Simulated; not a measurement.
# FeSnCu2S4, a composed functional +U: a self-consistent calculation at fixed positions

Program: an electronic-structure code (development build), plane waves with its own PAW datasets. The cell is a slab in vacuum. It was generated, and needn't be a real material.

## Input

Lengths are in Å, energies in eV and positions fractional. Keys for the starting density, mixing and convergence are left out.

```yaml
crystal:
  lattice:
    - [6.549872, 0.0, 0.0]
    - [2.429794, -5.172814, 0.0]
    - [0.0, 0.0, 17.818821]
  atoms:
    - { symbol: Fe, position: [0.278558, 0.87473, 0.200239] }
    - { symbol: Sn, position: [0.076866, 0.444437, 0.056104] }
    - { symbol: Cu, position: [0.847562, 0.565697, 0.264072] }
    - { symbol: Cu, position: [0.654268, 0.176029, 0.126512] }
    - { symbol: S, position: [0.756073, 0.370151, 0.011987] }
    - { symbol: S, position: [0.390885, 0.039812, 0.084836] }
    - { symbol: S, position: [0.940682, 0.790743, 0.158592] }
    - { symbol: S, position: [0.569522, 0.492441, 0.225002] }
kpoints:
  mp_grid: { grid: [3, 4, 1], shift: [0.0, 0.0, 0.0] }
magnetization:
  spin_polarized: false
scf:
  occupations: { method: fermi_dirac }
  lower_state_search: "off"
hamiltonian:
  pseudopotentials: { kind: paw }
  xc:
    exchange: { pbe: { weight: 1.0, kappa: 0.847, mu: 0.165 } }
    correlation: pbe
  hubbard:
    projectors: all-electron-ortho-atomic
    sites:
      - { species: Cu, l: d, u: 2.05, j: 0.87 }
      - { species: Fe, l: d, u: 3.82, j: 0.76 }
basis:
  ecutwfc: 420
```

## Result

- Free energy: -27201.8100 eV per cell, -3400.2263 eV per atom (its zero depends on the PAW datasets)
- Energy extrapolated to zero smearing: -27201.7476 eV per cell
- Valence electrons: 92
- k-points at the start of the run: 7
- Spin: not polarised

Electrons near each atom are the smooth valence density's integral over a sphere (radii in Å: Fe 1.40, Sn 1.40, Cu 1.40, S 1.32). The spheres may overlap, only waves up to 11 Å⁻¹ are summed, and the values aren't ionic charges.

| Atom | Electrons |
|---|---|
| Fe 1 | 15.17 |
| Sn 2 | 12.18 |
| Cu 3 | 18.31 |
| Cu 4 | 18.53 |
| S 5 | 5.13 |
| S 6 | 5.26 |
| S 7 | 5.27 |
| S 8 | 5.37 |

Eigenvalues of the Hubbard occupation matrices (for one spin):

- Fe 1 3d: 0.20 0.26 0.95 0.97 0.98
- Cu 3 3d: 0.96 0.97 0.99 0.99 1.00
- Cu 4 3d: 0.94 0.97 0.97 0.98 0.99

Long-wave Fourier components of the smooth valence density, as the integral over the cell of the density times exp(-iG·r), in electrons:

| h k l | d, Å | Re | Im |
|---|---|---|---|
| 0 0 1 | 17.819 | 44.3 | -66.0 |
| 0 0 2 | 8.909 | -20.2 | -44.7 |
| 0 0 3 | 5.940 | -16.5 | 0.81 |
| 1 0 0 | 5.928 | 4.25 | 15.0 |
| 1 0 1 | 5.625 | 11.3 | 1.55 |
| 1 0 -1 | 5.625 | -11.8 | 4.42 |
| 0 1 0 | 5.173 | -10.8 | -2.60 |
| 1 1 0 | 5.123 | -6.37 | -6.36 |
| 0 1 1 | 4.968 | 7.25 | -7.61 |
| 0 1 -1 | 4.968 | -5.95 | -19.6 |
| 1 0 2 | 4.936 | 1.25 | 0.68 |
| 1 0 -2 | 4.936 | 0.21 | -13.0 |
| 1 1 1 | 4.924 | -8.20 | 9.13 |
| 1 1 -1 | 4.924 | 6.89 | 3.38 |

This state isn't known to be the ground state. Spin polarisation was switched off, and a magnetic state may lie much lower.
